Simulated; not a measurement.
# Au3W3La3, r2SCAN: a self-consistent calculation at fixed positions

Program: an electronic-structure code (development build), plane waves with its own PAW datasets. The cell is a known structure type with other elements put in, at an estimated volume. It was generated, and needn't be a real material.

## Input

Lengths are in Å, energies in eV and positions fractional. Keys for the starting density, mixing and convergence are left out.

```yaml
crystal:
  lattice:
    - [7.350366, 0.0, 0.0]
    - [-3.675183, 6.365605, 0.0]
    - [0.0, 0.0, 4.104675]
  atoms:
    - { symbol: Au, position: [0.0, 0.0, 0.5] }
    - { symbol: W, position: [0.245, 0.0, 0.0] }
    - { symbol: W, position: [0.755, 0.755, 0.0] }
    - { symbol: W, position: [0.0, 0.245, 0.0] }
    - { symbol: Au, position: [0.3333, 0.6667, 0.0] }
    - { symbol: Au, position: [0.6667, 0.3333, 0.0] }
    - { symbol: La, position: [0.585, 0.0, 0.5] }
    - { symbol: La, position: [0.415, 0.415, 0.5] }
    - { symbol: La, position: [0.0, 0.585, 0.5] }
kpoints:
  mp_grid: { grid: [3, 3, 5], shift: [0.0, 0.0, 0.0] }
magnetization:
  spin_polarized: false
scf:
  occupations: { method: gaussian, width: 0.0432 }
  lower_state_search: "off"
hamiltonian:
  pseudopotentials: { kind: paw }
  xc: r2scan
basis:
  ecutwfc: 500
```

## Result

- Free energy: -89472.2238 eV per cell, -9941.3582 eV per atom (its zero depends on the PAW datasets)
- Energy extrapolated to zero smearing: -89472.2164 eV per cell
- Valence electrons: 132
- k-points at the start of the run: 12
- Spin: not polarised

Electrons near each atom are the smooth valence density's integral over a sphere (radii in Å: Au 1.40, W 1.40, La 1.40). The spheres may overlap, only waves up to 11 Å⁻¹ are summed, and the values aren't ionic charges.

| Atom | Electrons |
|---|---|
| Au 1 | 18.24 |
| W 2 | 12.29 |
| W 3 | 12.29 |
| W 4 | 12.29 |
| Au 5 | 18.17 |
| Au 6 | 18.17 |
| La 7 | 8.38 |
| La 8 | 8.38 |
| La 9 | 8.38 |

Long-wave Fourier components of the smooth valence density, as its integral over the cell times exp(-iG·r), in electrons:

| h k l | d, Å | Re | Im |
|---|---|---|---|
| 0 1 0 | 6.366 | 6.61 | 0.00 |
| 1 0 0 | 6.366 | 6.61 | 0.00 |
| 1 -1 0 | 6.366 | 6.59 | 0.00 |
| 0 0 1 | 4.105 | 25.3 | 0.00 |
| 1 1 0 | 3.675 | 25.7 | -6.93 |
| 1 -2 0 | 3.675 | 25.7 | -6.93 |
| 2 -1 0 | 3.675 | 25.7 | 6.93 |
| 0 1 1 | 3.450 | -13.6 | 0.00 |
| 0 1 -1 | 3.450 | -13.6 | 0.00 |
| 1 0 1 | 3.450 | -13.6 | 0.00 |
| 1 0 -1 | 3.450 | -13.6 | 0.00 |
| 1 -1 1 | 3.450 | -13.6 | 0.00 |
| 1 -1 -1 | 3.450 | -13.6 | 0.00 |
| 0 2 0 | 3.183 | 0.79 | 0.00 |

This state isn't known to be the ground state.
